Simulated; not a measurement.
# La3O10H2, PBE: a self-consistent calculation at fixed positions

Program: an electronic-structure code (development build), plane waves with its own PAW datasets. The cell is disordered. It was generated, and needn't be a real material.

## Input

Lengths are in Å, energies in eV and positions fractional. Keys for the starting density, mixing and convergence are left out.

```yaml
crystal:
  lattice:
    - [7.113107, 0.364643, -0.163055]
    - [1.648866, 5.590074, -0.686725]
    - [0.866494, -0.613854, 6.884546]
  atoms:
    - { symbol: La, position: [0.262858, 0.218133, 0.488877] }
    - { symbol: La, position: [0.708734, 0.084637, 0.058232] }
    - { symbol: O, position: [0.325065, 0.229338, 0.893006] }
    - { symbol: O, position: [0.056701, 0.203676, 0.146756] }
    - { symbol: H, position: [0.314312, 0.120617, 0.097428] }
    - { symbol: H, position: [0.678138, 0.82768, 0.34848] }
    - { symbol: O, position: [0.022515, 0.405271, 0.940605] }
    - { symbol: O, position: [0.891919, 0.646316, 0.431273] }
    - { symbol: O, position: [0.901478, 0.239448, 0.738089] }
    - { symbol: O, position: [0.858194, 0.288693, 0.398012] }
    - { symbol: O, position: [0.35099, 0.528359, 0.05322] }
    - { symbol: O, position: [0.732065, 0.577094, 0.064364] }
    - { symbol: La, position: [0.535478, 0.646814, 0.703994] }
    - { symbol: O, position: [0.756281, 0.980161, 0.60672] }
    - { symbol: O, position: [0.104049, 0.520885, 0.195381] }
kpoints:
  mp_grid: { grid: [3, 4, 3], shift: [0.0, 0.0, 0.0] }
magnetization:
  spin_polarized: false
scf:
  occupations: { method: fermi_dirac, width: 0.0712 }
  lower_state_search: "off"
hamiltonian:
  pseudopotentials: { kind: paw }
  xc: pbe
basis:
  ecutwfc: 420
```

## Result

- Free energy: -24428.2784 eV per cell, -1628.5519 eV per atom (its zero depends on the PAW datasets)
- Energy extrapolated to zero smearing: -24428.1592 eV per cell
- Valence electrons: 95
- k-points at the start of the run: 19
- Spin: not polarised

Electrons near each atom are the smooth valence density's integral over a sphere (radii in Å: La 1.40, O 0.95, H 0.66). The spheres may overlap, only waves up to 11 Å⁻¹ are summed, and the values aren't ionic charges.

| Atom | Electrons |
|---|---|
| La 1 | 8.00 |
| La 2 | 7.94 |
| O 3 | 5.35 |
| O 4 | 5.27 |
| H 5 | 0.48 |
| H 6 | 0.46 |
| O 7 | 5.18 |
| O 8 | 5.24 |
| O 9 | 5.29 |
| O 10 | 5.28 |
| O 11 | 5.28 |
| O 12 | 5.30 |
| La 13 | 7.98 |
| O 14 | 5.27 |
| O 15 | 5.21 |

Long-wave Fourier components of the smooth valence density, as its integral over the cell times exp(-iG·r), in electrons:

| h k l | d, Å | Re | Im |
|---|---|---|---|
| 0 0 1 | 6.779 | 8.38 | -1.72 |
| 1 0 0 | 6.630 | 9.86 | 8.62 |
| 0 1 0 | 5.413 | -12.2 | -20.4 |
| 1 1 0 | 5.190 | -15.0 | -6.21 |
| 1 0 1 | 5.181 | -5.20 | -15.9 |
| 0 1 -1 | 4.742 | -7.96 | -10.4 |
| 1 0 -1 | 4.395 | -0.04 | 4.43 |
| 1 1 -1 | 4.275 | -2.97 | -2.58 |
| 1 1 1 | 3.982 | 5.10 | 6.53 |
| 0 1 1 | 3.854 | -8.21 | 0.65 |
| 1 -1 0 | 3.612 | 3.97 | 18.5 |
| 1 -1 1 | 3.542 | -5.65 | 11.5 |
| 2 1 0 | 3.418 | -3.27 | 2.36 |
| 0 0 2 | 3.389 | 11.4 | -8.41 |

This state isn't known to be the ground state.
